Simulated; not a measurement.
# CsCd4As3, PBE: a self-consistent calculation at fixed positions

Program: an electronic-structure code (development build), plane waves with its own PAW datasets. The cell is a known structure type with other elements put in, then strained and with its atoms displaced. It was generated, and needn't be a real material.

## Input

Lengths are in Å, energies in eV and positions fractional. Keys for the starting density, mixing and convergence are left out.

```yaml
crystal:
  lattice:
    - [4.696803, -0.191024, 0.146056]
    - [-0.191024, 4.608119, 0.101516]
    - [0.369465, 0.256797, 11.204819]
  atoms:
    - { symbol: Cs, position: [0.072911, 0.020206, 0.499134] }
    - { symbol: Cd, position: [0.8947, 0.510093, 0.159546] }
    - { symbol: Cd, position: [0.507278, 0.055642, 0.119761] }
    - { symbol: Cd, position: [0.967917, 0.448324, 0.884106] }
    - { symbol: Cd, position: [0.451976, 0.888289, 0.910038] }
    - { symbol: As, position: [0.54836, 0.501285, 0.308276] }
    - { symbol: As, position: [0.578111, 0.375793, 0.732585] }
    - { symbol: As, position: [0.014297, 0.021933, 0.004892] }
kpoints:
  mp_grid: { grid: [4, 4, 2], shift: [0.0, 0.0, 0.5] }
magnetization:
  spin_polarized: false
scf:
  occupations: { method: fermi_dirac }
  lower_state_search: "off"
hamiltonian:
  pseudopotentials: { kind: paw }
  xc: pbe
basis:
  ecutwfc: 420
```

## Result

- Free energy: -53255.1378 eV per cell, -6656.8922 eV per atom (its zero depends on the PAW datasets)
- Energy extrapolated to zero smearing: -53255.0853 eV per cell
- Valence electrons: 134
- k-points at the start of the run: 16
- Spin: not polarised

Electrons near each atom are the smooth valence density's integral over a sphere (radii in Å: Cs 1.40, Cd 1.40, As 1.40). The spheres may overlap, only waves up to 11 Å⁻¹ are summed, and the values aren't ionic charges.

| Atom | Electrons |
|---|---|
| Cs 1 | 6.68 |
| Cd 2 | 18.92 |
| Cd 3 | 18.84 |
| Cd 4 | 18.88 |
| Cd 5 | 18.89 |
| As 6 | 14.06 |
| As 7 | 13.82 |
| As 8 | 14.36 |

Long-wave Fourier components of the smooth valence density, as its integral over the cell times exp(-iG·r), in electrons:

| h k l | d, Å | Re | Im |
|---|---|---|---|
| 0 0 1 | 11.178 | 54.8 | -5.89 |
| 0 0 2 | 5.589 | -0.26 | 5.18 |
| 1 0 0 | 4.677 | -8.83 | 15.5 |
| 0 1 0 | 4.592 | -7.75 | -10.3 |
| 1 0 1 | 4.421 | 13.8 | 5.91 |
| 0 1 1 | 4.323 | 17.3 | 3.34 |
| 1 0 -1 | 4.215 | -0.15 | 1.00 |
| 0 1 -1 | 4.177 | 10.3 | -0.64 |
| 0 0 3 | 3.726 | -14.3 | 7.01 |
| 1 0 2 | 3.711 | 31.5 | -15.9 |
| 0 1 2 | 3.636 | 31.9 | -2.27 |
| 1 0 -2 | 3.474 | 12.7 | -15.7 |
| 0 1 -2 | 3.466 | 50.6 | 18.7 |
| 1 -1 0 | 3.424 | -24.4 | -20.9 |

This state isn't known to be the ground state.
